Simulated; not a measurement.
# Pb2Sb2O4Cl2, a composed functional: a self-consistent calculation at fixed positions

Program: an electronic-structure code (development build), plane waves with its own PAW datasets. The cell is a known structure type with other elements put in, at an estimated volume, with no exact symmetry. It was generated, and needn't be a real material.

## Input

Lengths are in Å, energies in eV and positions fractional. Keys for the starting density, mixing and convergence are left out.

```yaml
crystal:
  lattice:
    - [5.7127082, -0.00851731, 0.00902681]
    - [2.86566154, -6.27375977, 0.0127851]
    - [-0.00877714, 0.00736029, -5.61575577]
  atoms:
    - { symbol: Pb, position: [0.384192, 0.239774, 0.748268] }
    - { symbol: Pb, position: [0.615008, 0.761435, 0.246811] }
    - { symbol: Sb, position: [0.085847, 0.840286, 0.753145] }
    - { symbol: Sb, position: [0.908636, 0.161251, 0.250469] }
    - { symbol: O, position: [0.221848, 0.000686, 0.005294] }
    - { symbol: O, position: [0.786232, 0.006178, 0.500837] }
    - { symbol: O, position: [0.788017, 0.999504, 0.999215] }
    - { symbol: O, position: [0.22954, 0.003249, 0.505805] }
    - { symbol: Cl, position: [0.740803, 0.501634, 0.737328] }
    - { symbol: Cl, position: [0.257804, 0.487014, 0.247964] }
kpoints:
  mp_grid: { grid: [4, 3, 3], shift: [0.5, 0.5, 0.5] }
magnetization:
  spin_polarized: false
scf:
  occupations: { method: fermi_dirac }
  lower_state_search: "off"
hamiltonian:
  pseudopotentials: { kind: paw }
  xc: { exchange: { slater: 0.23, rpbe: 0.77 }, correlation: pbesol }
basis:
  ecutwfc: 420
```

## Result

- Free energy: -41001.8227 eV per cell, -4100.1823 eV per atom (its zero depends on the PAW datasets)
- Energy extrapolated to zero smearing: -41001.8227 eV per cell
- Valence electrons: 96
- k-points at the start of the run: 18
- Spin: not polarised

Electrons near each atom are the smooth valence density's integral over a sphere (radii in Å: Pb 1.40, Sb 1.40, O 0.95, Cl 1.28). The spheres may overlap, only waves up to 11 Å⁻¹ are summed, and the values aren't ionic charges.

| Atom | Electrons |
|---|---|
| Pb 1 | 11.74 |
| Pb 2 | 11.73 |
| Sb 3 | 13.09 |
| Sb 4 | 13.13 |
| O 5 | 5.64 |
| O 6 | 5.66 |
| O 7 | 5.67 |
| O 8 | 5.62 |
| Cl 9 | 6.17 |
| Cl 10 | 6.17 |

Long-wave Fourier components of the smooth valence density, as its integral over the cell times exp(-iG·r), in electrons:

| h k l | d, Å | Re | Im |
|---|---|---|---|
| 0 1 0 | 6.269 | 25.7 | -0.86 |
| 0 0 1 | 5.616 | -0.09 | 0.06 |
| 1 1 0 | 5.204 | 10.5 | 0.04 |
| 1 0 0 | 5.193 | 7.75 | 0.12 |
| 0 1 -1 | 4.189 | 0.04 | 0.71 |
| 0 1 1 | 4.178 | 0.83 | 0.88 |
| 1 1 -1 | 3.825 | 13.0 | 0.14 |
| 1 0 -1 | 3.816 | -13.4 | -0.51 |
| 1 1 1 | 3.810 | -12.5 | 0.71 |
| 1 0 1 | 3.809 | 14.2 | -0.17 |
| 1 2 0 | 3.378 | 16.8 | -0.30 |
| 1 -1 0 | 3.368 | 14.4 | -0.08 |
| 0 2 0 | 3.135 | 2.54 | 0.17 |
| 1 2 -1 | 2.900 | 34.7 | 0.40 |

This state isn't known to be the ground state.
